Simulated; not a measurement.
# Ba2Cd2Sb2Cl2, PBEsol: a self-consistent calculation at fixed positions

Program: an electronic-structure code (development build), plane waves with its own PAW datasets. The cell is a known structure type with other elements put in, then strained and with its atoms displaced. It was generated, and needn't be a real material.

## Input

Lengths are in Å, energies in eV and positions fractional. Keys for the starting density, mixing and convergence are left out.

```yaml
crystal:
  lattice:
    - [4.798622, 0.0093, 0.042136]
    - [0.0093, 4.784956, 0.019442]
    - [0.089623, 0.041353, 10.379427]
  atoms:
    - { symbol: Ba, position: [0.248298, 0.222064, 0.355815] }
    - { symbol: Ba, position: [0.737631, 0.714249, 0.644782] }
    - { symbol: Cd, position: [0.207005, 0.778927, 0.990693] }
    - { symbol: Cd, position: [0.726017, 0.235268, 0.006573] }
    - { symbol: Sb, position: [0.246574, 0.273938, 0.802907] }
    - { symbol: Sb, position: [0.781694, 0.738124, 0.189426] }
    - { symbol: Cl, position: [0.272094, 0.759358, 0.49643] }
    - { symbol: Cl, position: [0.752188, 0.254531, 0.493582] }
kpoints:
  mp_grid: { grid: [4, 4, 2], shift: [0.0, 0.5, 0.5] }
magnetization:
  spin_polarized: false
scf:
  occupations: { method: methfessel_paxton, width: 0.0126 }
  lower_state_search: "off"
hamiltonian:
  pseudopotentials: { kind: paw }
  xc: pbesol
basis:
  ecutwfc: 420
```

## Result

- Free energy: -43039.8600 eV per cell, -5379.9825 eV per atom (its zero depends on the PAW datasets)
- Energy extrapolated to zero smearing: -43039.8600 eV per cell
- Valence electrons: 104
- k-points at the start of the run: 16
- Spin: not polarised

Electrons near each atom are the smooth valence density's integral over a sphere (radii in Å: Ba 1.40, Cd 1.40, Sb 1.40, Cl 1.28). The spheres may overlap, only waves up to 11 Å⁻¹ are summed, and the values aren't ionic charges.

| Atom | Electrons |
|---|---|
| Ba 1 | 7.46 |
| Ba 2 | 7.44 |
| Cd 3 | 18.62 |
| Cd 4 | 18.59 |
| Sb 5 | 13.07 |
| Sb 6 | 13.09 |
| Cl 7 | 6.36 |
| Cl 8 | 6.36 |

Long-wave Fourier components of the smooth valence density, as its integral over the cell times exp(-iG·r), in electrons:

| h k l | d, Å | Re | Im |
|---|---|---|---|
| 0 0 1 | 10.378 | 24.2 | 0.18 |
| 0 0 2 | 5.189 | 23.5 | 0.41 |
| 1 0 0 | 4.798 | 3.50 | 0.21 |
| 0 1 0 | 4.785 | 1.77 | -0.18 |
| 1 0 1 | 4.384 | 17.7 | -1.08 |
| 0 1 1 | 4.359 | 14.4 | -2.13 |
| 0 1 -1 | 4.332 | -7.28 | 2.90 |
| 1 0 -1 | 4.327 | -10.3 | 2.74 |
| 1 0 2 | 3.554 | 24.2 | 0.99 |
| 0 1 2 | 3.532 | 24.7 | 1.83 |
| 0 1 -2 | 3.504 | -12.7 | -1.18 |
| 1 0 -2 | 3.493 | -24.5 | 1.41 |
| 0 0 3 | 3.459 | 11.1 | -1.37 |
| 1 1 0 | 3.394 | 9.17 | 4.24 |

This state isn't known to be the ground state.
